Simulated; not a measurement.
# F12K2Nb2, r2SCAN: a self-consistent calculation at fixed positions

Program: an electronic-structure code (development build), plane waves with its own PAW datasets. The cell is a slab in vacuum. It was generated, and needn't be a real material.

## Input

Lengths are in Å, energies in eV and positions fractional. Keys for the starting density, mixing and convergence are left out.

```yaml
crystal:
  lattice:
    - [5.252112, 0.0, 0.0]
    - [-0.002118, -5.15485, 0.0]
    - [0.0, 0.0, 25.49920563]
  atoms:
    - { symbol: F, position: [0.2884, 0.831555, 0.47450774] }
    - { symbol: F, position: [0.135945, 0.274183, 0.39129075] }
    - { symbol: F, position: [0.728381, 0.110159, 0.47297568] }
    - { symbol: F, position: [0.877795, 0.713057, 0.38780177] }
    - { symbol: F, position: [0.746093, 0.829426, 0.66665628] }
    - { symbol: F, position: [0.909505, 0.232999, 0.57751104] }
    - { symbol: F, position: [0.321333, 0.068363, 0.66049801] }
    - { symbol: F, position: [0.143935, 0.692235, 0.5803314] }
    - { symbol: F, position: [0.317947, 0.23738, 0.52743545] }
    - { symbol: F, position: [0.698432, 0.299075, 0.33587741] }
    - { symbol: F, position: [0.732567, 0.662233, 0.52761483] }
    - { symbol: F, position: [0.309507, 0.706508, 0.33334372] }
    - { symbol: K, position: [0.50479, 0.480391, 0.43087795] }
    - { symbol: K, position: [0.526669, 0.43866, 0.62294239] }
    - { symbol: Nb, position: [0.030231, 0.964527, 0.52964127] }
    - { symbol: Nb, position: [0.007942, 0.987104, 0.33583535] }
kpoints:
  mp_grid: { grid: [4, 4, 1], shift: [0.5, 0.5, 0.0] }
magnetization:
  spin_polarized: false
scf:
  occupations: { method: fermi_dirac, width: 0.0307 }
  lower_state_search: "off"
hamiltonian:
  pseudopotentials: { kind: paw }
  xc: r2scan
efield:
  axis: 3
  dipole_correction: true
basis:
  ecutwfc: 500
```

## Result

- Free energy: -21931.3949 eV per cell, -1370.7122 eV per atom (its zero depends on the PAW datasets)
- Energy extrapolated to zero smearing: -21931.3540 eV per cell
- Valence electrons: 128
- k-points at the start of the run: 8
- Spin: not polarised

Electrons near each atom are the smooth valence density's integral over a sphere (radii in Å: F 0.96, K 1.40, Nb 1.40). The spheres may overlap, only waves up to 11 Å⁻¹ are summed, and the values aren't ionic charges.

| Atom | Electrons |
|---|---|
| F 1 | 6.69 |
| F 2 | 6.62 |
| F 3 | 6.65 |
| F 4 | 6.64 |
| F 5 | 6.42 |
| F 6 | 6.69 |
| F 7 | 6.44 |
| F 8 | 6.67 |
| F 9 | 6.68 |
| F 10 | 6.62 |
| F 11 | 6.65 |
| F 12 | 6.64 |
| K 13 | 7.88 |
| K 14 | 7.86 |
| Nb 15 | 11.02 |
| Nb 16 | 10.77 |

Long-wave Fourier components of the smooth valence density, as its integral over the cell times exp(-iG·r), in electrons:

| h k l | d, Å | Re | Im |
|---|---|---|---|
| 0 0 1 | 25.499 | -98.5 | -8.29 |
| 0 0 2 | 12.750 | 34.6 | 6.10 |
| 0 0 3 | 8.500 | 13.9 | 5.82 |
| 0 0 4 | 6.375 | -18.4 | -16.9 |
| 1 0 0 | 5.252 | 10.1 | -1.37 |
| 0 1 0 | 5.155 | 11.8 | 2.50 |
| 1 0 1 | 5.144 | -9.04 | -6.67 |
| 1 0 -1 | 5.144 | -7.54 | 10.1 |
| 0 0 5 | 5.100 | -6.75 | 18.3 |
| 0 1 1 | 5.053 | -8.08 | 0.79 |
| 0 1 -1 | 5.053 | -7.31 | -3.06 |
| 1 0 2 | 4.856 | 3.99 | 4.25 |
| 1 0 -2 | 4.856 | 4.30 | -8.65 |
| 0 1 2 | 4.779 | 0.79 | -3.61 |

This state isn't known to be the ground state.
